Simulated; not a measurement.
# TmPb3, PBE: a self-consistent calculation at fixed positions

Program: an electronic-structure code (development build), plane waves with its own PAW datasets. The cell matches entry 1522333 of the Crystallography Open Database, at 0.992 times its volume per atom.

## Input

Lengths are in Å, energies in eV and positions fractional. Keys for the starting density, mixing and convergence are left out.

```yaml
crystal:
  lattice:
    - [4.781785, 0.0, 0.0]
    - [0.0, 4.781785, 0.0]
    - [0.0, 0.0, 4.781785]
  atoms:
    - { symbol: Tm, position: [0.0, 0.0, 0.0] }
    - { symbol: Pb, position: [0.0, 0.5, 0.5] }
    - { symbol: Pb, position: [0.5, 0.0, 0.5] }
    - { symbol: Pb, position: [0.5, 0.5, 0.0] }
kpoints:
  mp_grid: { grid: [4, 4, 4], shift: [0.5, 0.5, 0.5] }
magnetization:
  spin_polarized: false
scf:
  occupations: { method: fermi_dirac }
  lower_state_search: "off"
hamiltonian:
  pseudopotentials: { kind: paw }
  xc: pbe
basis:
  ecutwfc: 420
```

## Result

- Free energy: -48632.0087 eV per cell, -12158.0022 eV per atom (its zero depends on the PAW datasets)
- Energy extrapolated to zero smearing: -48631.8449 eV per cell
- Valence electrons: 65
- k-points at the start of the run: 4
- Spin: not polarised

Electrons near each atom are the smooth valence density's integral over a sphere (radii in Å: Tm 1.40, Pb 1.40). The spheres may overlap, only waves up to 11 Å⁻¹ are summed, and the values aren't ionic charges.

| Atom | Electrons |
|---|---|
| Tm 1 | 20.91 |
| Pb 2 | 12.06 |
| Pb 3 | 12.06 |
| Pb 4 | 12.06 |

Long-wave Fourier components of the smooth valence density, as its integral over the cell times exp(-iG·r), in electrons:

| h k l | d, Å | Re | Im |
|---|---|---|---|
| 0 0 1 | 4.782 | 8.64 | 0.00 |
| 0 1 0 | 4.782 | 8.64 | 0.00 |
| 1 0 0 | 4.782 | 8.64 | 0.00 |
| 0 1 1 | 3.381 | 8.37 | 0.00 |
| 0 1 -1 | 3.381 | 8.37 | 0.00 |
| 1 0 1 | 3.381 | 8.37 | 0.00 |
| 1 0 -1 | 3.381 | 8.37 | 0.00 |
| 1 1 0 | 3.381 | 8.37 | 0.00 |
| 1 -1 0 | 3.381 | 8.37 | 0.00 |
| 1 1 1 | 2.761 | 35.4 | 0.00 |
| 1 1 -1 | 2.761 | 35.4 | 0.00 |
| 1 -1 1 | 2.761 | 35.4 | 0.00 |
| 1 -1 -1 | 2.761 | 35.4 | 0.00 |
| 0 0 2 | 2.391 | 30.5 | 0.00 |

This state isn't known to be the ground state.
